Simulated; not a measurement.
# K2IBr6, PBE: a self-consistent calculation at fixed positions

Program: an electronic-structure code (development build), plane waves with its own PAW datasets. The cell is a known structure type with other elements put in, then strained and with its atoms displaced. It was generated, and needn't be a real material.

## Input

Lengths are in Å, energies in eV and positions fractional. Keys for the starting density, mixing and convergence are left out.

```yaml
crystal:
  lattice:
    - [-0.16073, 5.323902, 5.552852]
    - [5.344836, -0.126657, 5.51878]
    - [5.249388, 5.194381, -0.031209]
  atoms:
    - { symbol: K, position: [0.263022, 0.26549, 0.231974] }
    - { symbol: K, position: [0.756287, 0.740556, 0.755306] }
    - { symbol: I, position: [0.007165, 0.995811, 0.983987] }
    - { symbol: Br, position: [0.76115, 0.246297, 0.222932] }
    - { symbol: Br, position: [0.243573, 0.747582, 0.256283] }
    - { symbol: Br, position: [0.231921, 0.768708, 0.752731] }
    - { symbol: Br, position: [0.753124, 0.256827, 0.762165] }
    - { symbol: Br, position: [0.241489, 0.223048, 0.767414] }
    - { symbol: Br, position: [0.748669, 0.760389, 0.238806] }
kpoints:
  mp_grid: { grid: [3, 3, 3], shift: [0.5, 0.5, 0.0] }
magnetization:
  spin_polarized: false
scf:
  occupations: { method: fermi_dirac, width: 0.0581 }
  lower_state_search: "off"
hamiltonian:
  pseudopotentials: { kind: paw }
  xc: pbe
total_charge: -1
basis:
  ecutwfc: 420
```

## Result

- Free energy: -27287.9783 eV per cell, -3031.9976 eV per atom (its zero depends on the PAW datasets)
- Energy extrapolated to zero smearing: -27287.9548 eV per cell
- Valence electrons: 78
- k-points at the start of the run: 14
- Spin: not polarised

Electrons near each atom are the smooth valence density's integral over a sphere (radii in Å: K 1.40, I 1.40, Br 1.40). The spheres may overlap, only waves up to 11 Å⁻¹ are summed, and the values aren't ionic charges.

| Atom | Electrons |
|---|---|
| K 1 | 7.78 |
| K 2 | 7.78 |
| I 3 | 15.26 |
| Br 4 | 6.11 |
| Br 5 | 6.10 |
| Br 6 | 6.17 |
| Br 7 | 6.15 |
| Br 8 | 6.17 |
| Br 9 | 6.11 |

Long-wave Fourier components of the smooth valence density, as its integral over the cell times exp(-iG·r), in electrons:

| h k l | d, Å | Re | Im |
|---|---|---|---|
| 1 0 0 | 6.379 | 16.0 | -0.54 |
| 0 1 0 | 6.327 | 15.2 | 0.46 |
| 0 0 1 | 6.172 | 17.8 | 1.43 |
| 1 1 1 | 6.126 | 17.1 | 1.14 |
| 1 1 0 | 5.551 | 11.0 | -0.32 |
| 0 1 1 | 5.373 | 10.8 | 0.73 |
| 1 0 1 | 5.318 | 10.5 | 2.74 |
| 1 0 -1 | 3.884 | 15.7 | -2.35 |
| 1 -1 0 | 3.873 | 15.8 | -2.33 |
| 2 1 1 | 3.840 | 15.6 | -0.54 |
| 0 1 -1 | 3.840 | 15.5 | -3.51 |
| 1 2 1 | 3.838 | 15.7 | -0.98 |
| 1 1 2 | 3.692 | 15.5 | 2.41 |
| 2 1 0 | 3.351 | 12.5 | -1.00 |

This state isn't known to be the ground state.
